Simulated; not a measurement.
# N2Li6, PBE: a self-consistent calculation at fixed positions

Program: an electronic-structure code (development build), plane waves with its own PAW datasets. The cell is disordered. It was generated, and needn't be a real material.

## Input

Lengths are in Å, energies in eV and positions fractional. Keys for the starting density, mixing and convergence are left out.

```yaml
crystal:
  lattice:
    - [4.866667, 0.463316, -0.540216]
    - [-0.221327, 4.184762, -0.2665]
    - [-0.043998, 0.341795, 4.552794]
  atoms:
    - { symbol: "N", position: [0.062478, 0.456144, 0.379121] }
    - { symbol: "N", position: [0.794192, 0.293452, 0.169931] }
    - { symbol: Li, position: [0.481899, 0.357974, 0.434964] }
    - { symbol: Li, position: [0.898008, 0.483337, 0.778702] }
    - { symbol: Li, position: [0.744494, 0.822259, 0.349119] }
    - { symbol: Li, position: [0.64992, 0.99263, 0.836666] }
    - { symbol: Li, position: [0.387068, 0.529928, 0.921956] }
    - { symbol: Li, position: [0.174149, 0.982249, 0.183656] }
kpoints:
  mp_grid: { grid: [4, 4, 4], shift: [0.0, 0.0, 0.0] }
magnetization:
  spin_polarized: false
scf:
  occupations: { method: tetrahedron }
  lower_state_search: "off"
hamiltonian:
  pseudopotentials: { kind: paw }
  xc: pbe
basis:
  ecutwfc: 420
```

## Result

- Free energy: -1994.5468 eV per cell, -249.3184 eV per atom (its zero depends on the PAW datasets)
- Valence electrons: 28
- k-points at the start of the run: 36
- Spin: not polarised

Electrons near each atom are the smooth valence density's integral over a sphere (radii in Å: N 1.02, Li 1.40). The spheres may overlap, only waves up to 11 Å⁻¹ are summed, and the values aren't ionic charges.

| Atom | Electrons |
|---|---|
| N 1 | 4.61 |
| N 2 | 4.68 |
| Li 3 | 3.16 |
| Li 4 | 3.09 |
| Li 5 | 3.06 |
| Li 6 | 2.93 |
| Li 7 | 2.73 |
| Li 8 | 2.80 |

Long-wave Fourier components of the smooth valence density, as the integral over the cell of the density times exp(-iG·r), in electrons:

| h k l | d, Å | Re | Im |
|---|---|---|---|
| 1 0 0 | 4.881 | 2.54 | 4.32 |
| 0 0 1 | 4.536 | -0.07 | -6.31 |
| 0 1 0 | 4.194 | -5.51 | -4.30 |
| 1 0 -1 | 3.527 | -1.61 | 4.65 |
| 1 1 0 | 3.263 | -1.06 | 0.47 |
| 1 0 1 | 3.151 | -1.26 | -2.07 |
| 0 1 1 | 3.106 | -0.29 | -0.24 |
| 1 -1 0 | 3.104 | -3.97 | 2.01 |
| 0 1 -1 | 3.053 | 4.96 | -0.32 |
| 1 1 -1 | 2.730 | 6.10 | -0.47 |
| 1 -1 -1 | 2.669 | -0.37 | 0.33 |
| 1 1 1 | 2.575 | 3.20 | -3.82 |
| 1 -1 1 | 2.467 | -2.40 | 0.37 |
| 2 0 0 | 2.441 | -1.27 | -0.09 |

This state isn't known to be the ground state.
